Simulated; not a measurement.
# O4S2Cu4, r2SCAN +U: a self-consistent calculation at fixed positions

Program: an electronic-structure code (development build), plane waves with its own PAW datasets. The cell is a slab in vacuum. It was generated, and needn't be a real material.

## Input

Lengths are in Å, energies in eV and positions fractional. Keys for the starting density, mixing and convergence are left out.

```yaml
crystal:
  lattice:
    - [3.417619, 0.0, 0.0]
    - [1.671086, -2.854397, 0.0]
    - [0.0, 0.0, 24.269094]
  atoms:
    - { symbol: O, position: [0.327484, 0.30596, 0.435702], spin: 0.0 }
    - { symbol: O, position: [0.667371, 0.710371, 0.183083], spin: 0.0 }
    - { symbol: O, position: [0.281475, 0.338993, 0.125203], spin: 0.0 }
    - { symbol: O, position: [0.623521, 0.687047, 0.374115], spin: 0.0 }
    - { symbol: S, position: [0.932301, 0.048928, 0.035019], spin: 0.0 }
    - { symbol: S, position: [0.982164, 0.024133, 0.270214], spin: 0.0 }
    - { symbol: Cu, position: [0.216555, 0.39885, 0.341987], spin: 1.0 }
    - { symbol: Cu, position: [0.684932, 0.692143, 0.109474], spin: -1.0 }
    - { symbol: Cu, position: [0.304716, 0.350942, 0.209336], spin: 1.0 }
    - { symbol: Cu, position: [0.591079, 0.650444, 0.45092], spin: -1.0 }
kpoints:
  mp_grid: { grid: [6, 6, 1], shift: [0.0, 0.5, 0.0] }
magnetization:
  spin_polarized: true
scf:
  occupations: { method: fermi_dirac, width: 0.0269 }
hamiltonian:
  pseudopotentials: { kind: paw }
  xc: r2scan
  hubbard:
    projectors: all-electron-ortho-atomic
    sites: [{ species: Cu, l: d, u_eff: 3.3 }]
basis:
  ecutwfc: 500
```

## Result

- Free energy: -30596.2423 eV per cell, -3059.6242 eV per atom (its zero depends on the PAW datasets)
- Energy extrapolated to zero smearing: -30596.2365 eV per cell
- Valence electrons: 112
- k-points at the start of the run: 18
- Spin: collinear
- Total spin moment of the cell: about -0.1 μB

Electrons near each atom are the smooth valence density's integral over a sphere (radii in Å: O 0.95, S 1.32, Cu 1.40). The spheres may overlap, only waves up to 11 Å⁻¹ are summed, and the values aren't ionic charges. The spin moments are the program's own, from other spheres that don't overlap.

| Atom | Electrons | Spin moment, μB |
|---|---|---|
| O 1 | 5.61 | -0.48 |
| O 2 | 5.66 | 0.22 |
| O 3 | 5.63 | 0.37 |
| O 4 | 5.58 | -0.62 |
| S 5 | 4.92 | 0.91 |
| S 6 | 5.27 | -0.02 |
| Cu 7 | 18.58 | -0.42 |
| Cu 8 | 19.56 | 0.02 |
| Cu 9 | 19.02 | 0.33 |
| Cu 10 | 19.16 | -0.57 |

Long-wave Fourier components of the smooth valence density, as its integral over the cell times exp(-iG·r), in electrons:

| h k l | d, Å | Re | Im |
|---|---|---|---|
| 0 0 1 | 24.269 | -6.94 | -75.3 |
| 0 0 2 | 12.134 | -5.24 | -0.62 |
| 0 0 3 | 8.090 | -15.4 | -30.4 |
| 0 0 4 | 6.067 | -17.8 | 16.9 |
| 0 0 5 | 4.854 | 1.67 | -2.26 |
| 0 0 6 | 4.045 | -0.06 | 7.05 |
| 0 0 7 | 3.467 | -10.9 | -11.1 |
| 0 0 8 | 3.034 | -8.07 | 40.9 |
| 1 0 0 | 2.949 | -23.1 | -6.77 |
| 1 0 1 | 2.928 | -4.00 | 20.0 |
| 1 0 -1 | 2.928 | 21.2 | -4.17 |
| 1 1 0 | 2.915 | -34.1 | -3.43 |
| 1 1 1 | 2.894 | 4.08 | 32.0 |
| 1 1 -1 | 2.894 | -8.96 | -22.6 |

This state isn't known to be the ground state.
